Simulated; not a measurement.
# MgSnNi2, PBEsol: a self-consistent calculation at fixed positions

Program: an electronic-structure code (development build), plane waves with its own PAW datasets. The cell matches entry 1522736 of the Crystallography Open Database, at 0.981 times its volume per atom.

## Input

Lengths are in Å, energies in eV and positions fractional. Keys for the starting density, mixing and convergence are left out.

```yaml
crystal:
  lattice:
    - [0.0, 3.028793, 3.028793]
    - [3.028793, 0.0, 3.028793]
    - [3.028793, 3.028793, 0.0]
  atoms:
    - { symbol: Mg, position: [0.5, 0.5, 0.5] }
    - { symbol: Sn, position: [0.0, 0.0, 0.0] }
    - { symbol: Ni, position: [0.25, 0.25, 0.25] }
    - { symbol: Ni, position: [0.75, 0.75, 0.75] }
kpoints:
  mp_grid: { grid: [5, 5, 5], shift: [0.0, 0.0, 0.0] }
magnetization:
  spin_polarized: false
scf:
  occupations: { method: fermi_dirac, width: 0.0837 }
  lower_state_search: "off"
hamiltonian:
  pseudopotentials: { kind: paw }
  xc: pbesol
basis:
  ecutwfc: 420
```

## Result

- Free energy: -19472.9417 eV per cell, -4868.2354 eV per atom (its zero depends on the PAW datasets)
- Energy extrapolated to zero smearing: -19472.9171 eV per cell
- Valence electrons: 60
- k-points at the start of the run: 10
- Spin: not polarised

Electrons near each atom are the smooth valence density's integral over a sphere (radii in Å: Mg 1.40, Sn 1.40, Ni 1.38). The spheres may overlap, only waves up to 11 Å⁻¹ are summed, and the values aren't ionic charges.

| Atom | Electrons |
|---|---|
| Mg 1 | 9.43 |
| Sn 2 | 12.64 |
| Ni 3 | 17.79 |
| Ni 4 | 17.79 |

Long-wave Fourier components of the smooth valence density, as its integral over the cell times exp(-iG·r), in electrons:

| h k l | d, Å | Re | Im |
|---|---|---|---|
| 0 0 1 | 3.497 | 1.59 | 0.00 |
| 0 1 0 | 3.497 | 1.59 | 0.00 |
| 1 0 0 | 3.497 | 1.59 | 0.00 |
| 1 1 1 | 3.497 | 1.59 | 0.00 |
| 0 1 1 | 3.029 | -12.1 | 0.00 |
| 1 0 1 | 3.029 | -12.1 | 0.00 |
| 1 1 0 | 3.029 | -12.1 | 0.00 |
| 0 1 -1 | 2.142 | 33.8 | 0.00 |
| 1 0 -1 | 2.142 | 33.8 | 0.00 |
| 1 1 2 | 2.142 | 33.8 | 0.00 |
| 1 2 1 | 2.142 | 33.8 | 0.00 |
| 1 -1 0 | 2.142 | 33.8 | 0.00 |
| 2 1 1 | 2.142 | 33.8 | 0.00 |
| 0 1 2 | 1.826 | -0.84 | 0.00 |

This state isn't known to be the ground state.
